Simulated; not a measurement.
# Tb5Se8TlS, r2SCAN: a self-consistent calculation at fixed positions

Program: an electronic-structure code (development build), plane waves with its own PAW datasets. The cell is a crystal's, with a point defect. It was generated, and needn't be a real material.

## Input

Lengths are in Å, energies in eV and positions fractional. Keys for the starting density, mixing and convergence are left out.

```yaml
crystal:
  lattice:
    - [-0.022767, 4.001951, 0.036531]
    - [10.533087, -2.060611, -0.069259]
    - [2.539938, -0.10415, -9.616376]
  atoms:
    - { symbol: Tb, position: [0.167214, 0.31663, 0.500067] }
    - { symbol: Tb, position: [0.87782, 0.698428, 0.476508] }
    - { symbol: Tb, position: [0.827383, 0.584022, 0.861778] }
    - { symbol: Tb, position: [0.211916, 0.40493, 0.149934] }
    - { symbol: Se, position: [0.692609, 0.3345, 0.991502] }
    - { symbol: Se, position: [0.385138, 0.680019, 0.99387] }
    - { symbol: Se, position: [0.899465, 0.8217, 0.677023] }
    - { symbol: Se, position: [0.069862, 0.144932, 0.330636] }
    - { symbol: Tb, position: [0.530327, 0.00411, 0.506711] }
    - { symbol: Se, position: [0.272508, 0.514727, 0.658343] }
    - { symbol: Se, position: [0.721485, 0.490888, 0.332941] }
    - { symbol: Se, position: [0.620047, 0.165955, 0.693098] }
    - { symbol: Se, position: [0.409599, 0.823063, 0.307809] }
    - { symbol: Tl, position: [0.995716, 0.999313, 0.995481] }
    - { symbol: S, position: [0.142471, 0.316812, 0.838091] }
kpoints:
  mp_grid: { grid: [5, 2, 2], shift: [0.5, 0.0, 0.0] }
magnetization:
  spin_polarized: false
scf:
  occupations: { method: fermi_dirac }
  lower_state_search: standard
hamiltonian:
  pseudopotentials: { kind: paw }
  xc: r2scan
total_charge: -1
basis:
  ecutwfc: 500
```

## Result

- Free energy: -105957.4829 eV per cell, -7063.8322 eV per atom (its zero depends on the PAW datasets)
- Energy extrapolated to zero smearing: -105957.1629 eV per cell
- Valence electrons: 243
- k-points at the start of the run: 12
- Spin: not polarised

Electrons near each atom are the smooth valence density's integral over a sphere (radii in Å: Tb 1.40, Se 1.40, Tl 1.40, S 1.32). The spheres may overlap, only waves up to 11 Å⁻¹ are summed, and the values aren't ionic charges.

| Atom | Electrons |
|---|---|
| Tb 1 | 16.84 |
| Tb 2 | 16.92 |
| Tb 3 | 16.98 |
| Tb 4 | 16.90 |
| Se 5 | 15.32 |
| Se 6 | 15.17 |
| Se 7 | 15.27 |
| Se 8 | 15.24 |
| Tb 9 | 16.81 |
| Se 10 | 15.19 |
| Se 11 | 15.19 |
| Se 12 | 15.10 |
| Se 13 | 15.14 |
| Tl 14 | 11.09 |
| S 15 | 5.27 |

Long-wave Fourier components of the smooth valence density, as its integral over the cell times exp(-iG·r), in electrons:

| h k l | d, Å | Re | Im |
|---|---|---|---|
| 0 1 0 | 10.160 | -29.9 | -2.42 |
| 0 0 1 | 9.603 | -26.7 | 3.68 |
| 0 1 1 | 8.110 | -30.8 | -3.94 |
| 0 1 -1 | 6.218 | -15.3 | -1.27 |
| 0 2 0 | 5.080 | -2.66 | 2.39 |
| 0 2 1 | 5.068 | 25.9 | 0.99 |
| 0 1 2 | 4.856 | -8.48 | -2.21 |
| 0 0 2 | 4.801 | 23.8 | 10.8 |
| 0 2 -1 | 4.074 | -15.5 | 6.45 |
| 0 2 2 | 4.055 | 17.2 | -2.21 |
| 0 1 -2 | 3.961 | 12.1 | 3.95 |
| 1 -1 0 | 3.930 | 6.39 | 8.66 |
| 1 0 0 | 3.921 | 7.63 | 3.78 |
| 1 -1 -1 | 3.728 | -16.9 | 5.58 |

This state isn't known to be the ground state.
